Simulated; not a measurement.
# Ir4Cm2, PBE: a self-consistent calculation at fixed positions

Program: an electronic-structure code (development build), plane waves with its own PAW datasets. The cell is strained, with displaced atoms. It was generated, and needn't be a real material.

## Input

Lengths are in Å, energies in eV and positions fractional. Keys for the starting density, mixing and convergence are left out.

```yaml
crystal:
  lattice:
    - [-0.011593, 3.842622, 3.844906]
    - [3.867683, -0.012444, 3.845757]
    - [3.83799, 3.813779, 0.017249]
  atoms:
    - { symbol: Ir, position: [0.634777, 0.602617, 0.635495] }
    - { symbol: Ir, position: [0.119884, 0.652864, 0.628331] }
    - { symbol: Ir, position: [0.585918, 0.623515, 0.120288] }
    - { symbol: Ir, position: [0.586092, 0.099458, 0.6482] }
    - { symbol: Cm, position: [0.997241, 0.971484, 0.036132] }
    - { symbol: Cm, position: [0.263693, 0.249939, 0.270488] }
kpoints:
  mp_grid: { grid: [4, 4, 4], shift: [0.0, 0.5, 0.0] }
magnetization:
  spin_polarized: false
scf:
  occupations: { method: fermi_dirac }
  lower_state_search: "off"
hamiltonian:
  pseudopotentials: { kind: paw }
  xc: pbe
basis:
  ecutwfc: 420
```

## Result

- Free energy: -80125.1638 eV per cell, -13354.1940 eV per atom (its zero depends on the PAW datasets)
- Energy extrapolated to zero smearing: -80124.6160 eV per cell
- Valence electrons: 104
- k-points at the start of the run: 32
- Spin: not polarised

Electrons near each atom are the smooth valence density's integral over a sphere (radii in Å: Ir 1.40, Cm 1.40). The spheres may overlap, only waves up to 11 Å⁻¹ are summed, and the values aren't ionic charges.

| Atom | Electrons |
|---|---|
| Ir 1 | 16.02 |
| Ir 2 | 15.98 |
| Ir 3 | 16.07 |
| Ir 4 | 16.03 |
| Cm 5 | 15.56 |
| Cm 6 | 15.56 |

Long-wave Fourier components of the smooth valence density, as its integral over the cell times exp(-iG·r), in electrons:

| h k l | d, Å | Re | Im |
|---|---|---|---|
| 0 1 0 | 4.454 | -3.86 | 9.45 |
| 1 0 0 | 4.453 | -9.70 | 1.52 |
| 1 1 1 | 4.435 | 1.51 | -8.74 |
| 0 0 1 | 4.409 | -4.96 | 4.93 |
| 0 1 1 | 3.858 | -2.03 | 1.23 |
| 1 1 0 | 3.837 | 0.79 | 2.70 |
| 1 0 1 | 3.834 | -3.77 | -0.24 |
| 1 -1 0 | 2.735 | 16.8 | -4.48 |
| 1 2 1 | 2.727 | 16.8 | -6.02 |
| 2 1 1 | 2.718 | 14.4 | 7.77 |
| 1 0 -1 | 2.714 | 16.3 | 3.46 |
| 0 1 -1 | 2.706 | 16.3 | 2.42 |
| 1 1 2 | 2.705 | 16.4 | -8.00 |
| 0 2 1 | 2.333 | 17.8 | 17.6 |

This state isn't known to be the ground state.
